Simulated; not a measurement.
# RuNaO2, r2SCAN: a self-consistent calculation at fixed positions

Program: an electronic-structure code (development build), plane waves with its own PAW datasets. The cell is strained, with displaced atoms. It was generated, and needn't be a real material.

## Input

Lengths are in Å, energies in eV and positions fractional. Keys for the starting density, mixing and convergence are left out.

```yaml
crystal:
  lattice:
    - [1.531282, 2.654411, 0.067152]
    - [-1.500074, 2.636393, 0.030507]
    - [0.056341, -1.660902, 5.46449]
  atoms:
    - { symbol: Ru, position: [0.49755, 0.526473, 0.515879] }
    - { symbol: Na, position: [0.968311, 0.010281, 0.985483] }
    - { symbol: O, position: [0.207216, 0.23018, 0.70868] }
    - { symbol: O, position: [0.775073, 0.746375, 0.284785] }
kpoints:
  mp_grid: { grid: [7, 7, 4], shift: [0.5, 0.0, 0.5] }
magnetization:
  spin_polarized: false
scf:
  occupations: { method: fermi_dirac, width: 0.0349 }
  lower_state_search: "off"
hamiltonian:
  pseudopotentials: { kind: paw }
  xc: r2scan
basis:
  ecutwfc: 500
```

## Result

- Free energy: -8516.0042 eV per cell, -2129.0011 eV per atom (its zero depends on the PAW datasets)
- Energy extrapolated to zero smearing: -8515.9908 eV per cell
- Valence electrons: 37
- k-points at the start of the run: 98
- Spin: not polarised

Electrons near each atom are the smooth valence density's integral over a sphere (radii in Å: Ru 1.40, Na 1.40, O 0.95). The spheres may overlap, only waves up to 11 Å⁻¹ are summed, and the values aren't ionic charges.

| Atom | Electrons |
|---|---|
| Ru 1 | 15.33 |
| Na 2 | 8.52 |
| O 3 | 5.77 |
| O 4 | 5.66 |

Long-wave Fourier components of the smooth valence density, as the integral over the cell of the density times exp(-iG·r), in electrons:

| h k l | d, Å | Re | Im |
|---|---|---|---|
| 0 0 1 | 5.493 | -8.05 | 1.97 |
| 0 0 2 | 2.747 | 7.37 | -0.91 |
| 1 0 0 | 2.625 | -0.52 | 1.21 |
| 1 1 -1 | 2.596 | -2.27 | 0.66 |
| 0 1 0 | 2.583 | -1.54 | 0.98 |
| 1 1 0 | 2.545 | 6.58 | -1.40 |
| 0 1 -1 | 2.496 | 6.36 | -1.89 |
| 1 0 -1 | 2.488 | 6.23 | 1.31 |
| 1 0 1 | 2.265 | 18.9 | 1.54 |
| 0 1 1 | 2.207 | 18.8 | -1.03 |
| 1 1 -2 | 2.189 | 18.9 | 0.65 |
| 1 1 1 | 2.100 | 2.28 | 3.27 |
| 0 1 -2 | 2.052 | 1.70 | -1.43 |
| 1 0 -2 | 2.023 | 1.09 | -1.15 |

This state isn't known to be the ground state.
